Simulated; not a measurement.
# HoPb3, PBE: a self-consistent calculation at fixed positions

Program: an electronic-structure code (development build), plane waves with its own PAW datasets. The cell is a known structure type with other elements put in, then strained and with its atoms displaced. It was generated, and needn't be a real material.

## Input

Lengths are in Å, energies in eV and positions fractional. Keys for the starting density, mixing and convergence are left out.

```yaml
crystal:
  lattice:
    - [4.890117, -0.001018, -0.049291]
    - [-0.001018, 4.866524, -0.039848]
    - [-0.049291, -0.039848, 4.93628]
  atoms:
    - { symbol: Ho, position: [0.026987, 0.995477, 0.957037] }
    - { symbol: Pb, position: [0.98631, 0.524768, 0.45141] }
    - { symbol: Pb, position: [0.465162, 0.989032, 0.484714] }
    - { symbol: Pb, position: [0.486234, 0.503508, 0.952234] }
kpoints:
  mp_grid: { grid: [4, 4, 4], shift: [0.5, 0.0, 0.5] }
magnetization:
  spin_polarized: false
scf:
  occupations: { method: fermi_dirac }
  lower_state_search: "off"
hamiltonian:
  pseudopotentials: { kind: paw }
  xc: pbe
basis:
  ecutwfc: 420
```

## Result

- Free energy: -47037.6119 eV per cell, -11759.4030 eV per atom (its zero depends on the PAW datasets)
- Energy extrapolated to zero smearing: -47037.2618 eV per cell
- Valence electrons: 63
- k-points at the start of the run: 32
- Spin: not polarised

Electrons near each atom are the smooth valence density's integral over a sphere (radii in Å: Ho 1.40, Pb 1.40). The spheres may overlap, only waves up to 11 Å⁻¹ are summed, and the values aren't ionic charges.

| Atom | Electrons |
|---|---|
| Ho 1 | 18.92 |
| Pb 2 | 12.03 |
| Pb 3 | 12.05 |
| Pb 4 | 12.04 |

Long-wave Fourier components of the smooth valence density, as its integral over the cell times exp(-iG·r), in electrons:

| h k l | d, Å | Re | Im |
|---|---|---|---|
| 0 0 1 | 4.935 | 5.97 | 3.54 |
| 1 0 0 | 4.889 | 6.53 | -5.28 |
| 0 1 0 | 4.866 | 6.63 | 3.13 |
| 1 0 -1 | 3.509 | 5.13 | -1.60 |
| 0 1 -1 | 3.494 | 5.33 | -4.41 |
| 1 -1 0 | 3.450 | 6.19 | -5.35 |
| 1 1 0 | 3.448 | 6.40 | -3.38 |
| 1 0 1 | 3.439 | 6.98 | -2.37 |
| 0 1 1 | 3.437 | 5.88 | 1.88 |
| 1 1 -1 | 2.861 | 32.5 | -8.17 |
| 1 -1 -1 | 2.831 | 32.5 | -7.30 |
| 1 -1 1 | 2.824 | 32.1 | 9.03 |
| 1 1 1 | 2.793 | 32.3 | 8.30 |
| 0 0 2 | 2.467 | 25.5 | 13.9 |

This state isn't known to be the ground state.
